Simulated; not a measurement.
# BaO, r2SCAN: a self-consistent calculation at fixed positions

Program: an electronic-structure code (development build), plane waves with its own PAW datasets. The system is an isolated atom, molecule or cluster in a periodic box.

## Input

Lengths are in Å, energies in eV and positions fractional. Keys for the starting density, mixing and convergence are left out.

```yaml
crystal:
  lattice:
    - [11.878914, 0.0, 0.0]
    - [0.0, 12.293929, 0.0]
    - [0.0, 0.0, 9.282108]
  atoms:
    - { symbol: Ba, position: [0.533033, 0.238739, 0.565482] }
    - { symbol: O, position: [0.335061, 0.002428, 0.672935] }
kpoints:
  mp_grid: { grid: [1, 1, 1], shift: [0.0, 0.0, 0.0] }
magnetization:
  spin_polarized: false
scf:
  occupations: { method: fermi_dirac }
  lower_state_search: "off"
hamiltonian:
  pseudopotentials: { kind: paw }
  xc: r2scan
basis:
  ecutwfc: 500
```

## Result

- Free energy: -6526.0455 eV per cell, -3263.0228 eV per atom (its zero depends on the PAW datasets)
- Energy extrapolated to zero smearing: -6525.8701 eV per cell
- Valence electrons: 16
- k-points at the start of the run: 1
- Spin: not polarised

Electrons near each atom are the smooth valence density's integral over a sphere (radii in Å: Ba 1.40, O 0.95). The spheres may overlap, only waves up to 11 Å⁻¹ are summed, and the values aren't ionic charges.

| Atom | Electrons |
|---|---|
| Ba 1 | 7.20 |
| O 2 | 5.24 |

Long-wave Fourier components of the smooth valence density, as its integral over the cell times exp(-iG·r), in electrons:

| h k l | d, Å | Re | Im |
|---|---|---|---|
| 0 1 0 | 12.294 | 7.04 | -8.71 |
| 1 0 0 | 11.879 | -11.7 | -3.76 |
| 0 0 1 | 9.282 | -10.4 | 8.84 |
| 1 1 0 | 8.543 | -2.14 | 2.46 |
| 1 -1 0 | 8.543 | -5.32 | -13.2 |
| 0 1 1 | 7.408 | -0.26 | 12.6 |
| 0 1 -1 | 7.408 | -6.44 | 1.25 |
| 1 0 1 | 7.314 | 12.3 | -4.68 |
| 1 0 -1 | 7.314 | 4.11 | 6.76 |
| 1 1 1 | 6.286 | 2.33 | -6.40 |
| 1 1 -1 | 6.286 | -1.21 | -1.53 |
| 1 -1 1 | 6.286 | 10.5 | 5.25 |
| 1 -1 -1 | 6.286 | -4.16 | 12.1 |
| 0 2 0 | 6.147 | -0.96 | -1.14 |

This state isn't known to be the ground state.
